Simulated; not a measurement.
# B2Ru2Er, PBE: a self-consistent calculation at fixed positions

Program: an electronic-structure code (development build), plane waves with its own PAW datasets. The cell is a known structure type with other elements put in, then strained and with its atoms displaced. It was generated, and needn't be a real material.

## Input

Lengths are in Å, energies in eV and positions fractional. Keys for the starting density, mixing and convergence are left out.

```yaml
crystal:
  lattice:
    - [0.034991, 3.781671, 0.032217]
    - [3.761795, 0.034991, 0.020081]
    - [1.87392, 1.869068, -4.602925]
  atoms:
    - { symbol: B, position: [0.365482, 0.342115, 0.252717] }
    - { symbol: B, position: [0.619371, 0.595697, 0.754794] }
    - { symbol: Ru, position: [0.721044, 0.22976, 0.500932] }
    - { symbol: Ru, position: [0.222765, 0.743741, 0.494548] }
    - { symbol: Er, position: [0.983459, 0.987808, 0.042439] }
kpoints:
  mp_grid: { grid: [5, 5, 4], shift: [0.0, 0.5, 0.5] }
magnetization:
  spin_polarized: false
scf:
  occupations: { method: fermi_dirac }
  lower_state_search: "off"
hamiltonian:
  pseudopotentials: { kind: paw }
  xc: pbe
basis:
  ecutwfc: 420
```

## Result

- Free energy: -24156.6490 eV per cell, -4831.3298 eV per atom (its zero depends on the PAW datasets)
- Energy extrapolated to zero smearing: -24156.3614 eV per cell
- Valence electrons: 60
- k-points at the start of the run: 50
- Spin: not polarised

Electrons near each atom are the smooth valence density's integral over a sphere (radii in Å: B 1.15, Ru 1.40, Er 1.40). The spheres may overlap, only waves up to 11 Å⁻¹ are summed, and the values aren't ionic charges.

| Atom | Electrons |
|---|---|
| B 1 | 2.97 |
| B 2 | 2.84 |
| Ru 3 | 15.61 |
| Ru 4 | 15.61 |
| Er 5 | 20.18 |

Long-wave Fourier components of the smooth valence density, as its integral over the cell times exp(-iG·r), in electrons:

| h k l | d, Å | Re | Im |
|---|---|---|---|
| 0 0 1 | 4.628 | -8.18 | -5.15 |
| 1 0 0 | 3.521 | 13.4 | 1.52 |
| 0 1 0 | 3.497 | 14.5 | 0.82 |
| 1 0 1 | 3.480 | 12.9 | -2.70 |
| 0 1 1 | 3.472 | 12.7 | -3.48 |
| 1 1 1 | 2.691 | -1.04 | -5.38 |
| 1 -1 0 | 2.642 | -1.48 | -1.59 |
| 1 0 -1 | 2.410 | 13.1 | 4.61 |
| 0 1 -1 | 2.398 | 11.8 | 4.33 |
| 0 1 2 | 2.373 | 12.1 | -5.15 |
| 1 0 2 | 2.371 | 12.7 | -4.93 |
| 1 1 0 | 2.346 | 25.9 | 5.91 |
| 0 0 2 | 2.314 | 22.9 | -5.52 |
| 1 1 2 | 2.307 | 24.8 | 0.00 |

This state isn't known to be the ground state.
